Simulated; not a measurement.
# Rh, r2SCAN: a self-consistent calculation at fixed positions

Program: an electronic-structure code (development build), plane waves with its own PAW datasets. The system is an isolated atom, molecule or cluster in a periodic box.

## Input

Lengths are in Å, energies in eV and positions fractional. Keys for the starting density, mixing and convergence are left out.

```yaml
crystal:
  lattice:
    - [10.853262, 0.0, 0.0]
    - [0.0, 11.039536, 0.0]
    - [0.0, 0.0, 10.767803]
  atoms:
    - { symbol: Rh, position: [0.5, 0.5, 0.5], spin: 3.0 }
kpoints:
  mp_grid: { grid: [1, 1, 1], shift: [0.0, 0.0, 0.0] }
magnetization:
  spin_polarized: true
scf:
  occupations: { method: fermi_dirac }
hamiltonian:
  pseudopotentials: { kind: paw }
  xc: r2scan
basis:
  ecutwfc: 500
```

## Result

- Free energy: -6409.8335 eV per cell, -6409.8335 eV per atom (its zero depends on the PAW datasets)
- Energy extrapolated to zero smearing: -6409.8329 eV per cell
- Valence electrons: 17
- k-points at the start of the run: 1 (the crystal's symmetry wasn't imposed)
- Spin: collinear
- Total spin moment of the cell: about 3.0 μB

Electrons near each atom are the smooth valence density's integral over a sphere (radii in Å: Rh 1.40). The spheres may overlap, only waves up to 11 Å⁻¹ are summed, and the values aren't ionic charges. The spin moments are the program's own, from other spheres that don't overlap.

| Atom | Electrons | Spin moment, μB |
|---|---|---|
| Rh 1 | 15.59 | 3.00 |

Long-wave Fourier components of the smooth valence density, as its integral over the cell times exp(-iG·r), in electrons:

| h k l | d, Å | Re | Im |
|---|---|---|---|
| 0 1 0 | 11.040 | -16.3 | 0.00 |
| 1 0 0 | 10.853 | -16.3 | 0.00 |
| 0 0 1 | 10.768 | -16.3 | 0.00 |
| 1 1 0 | 7.739 | 15.7 | 0.00 |
| 1 -1 0 | 7.739 | 15.7 | 0.00 |
| 0 1 1 | 7.708 | 15.7 | 0.00 |
| 0 1 -1 | 7.708 | 15.7 | 0.00 |
| 1 0 1 | 7.644 | 15.6 | 0.00 |
| 1 0 -1 | 7.644 | 15.6 | 0.00 |
| 1 1 1 | 6.285 | -15.1 | 0.00 |
| 1 1 -1 | 6.285 | -15.1 | 0.00 |
| 1 -1 1 | 6.285 | -15.1 | 0.00 |
| 1 -1 -1 | 6.285 | -15.1 | 0.00 |
| 0 2 0 | 5.520 | 14.6 | 0.00 |

This state isn't known to be the ground state.
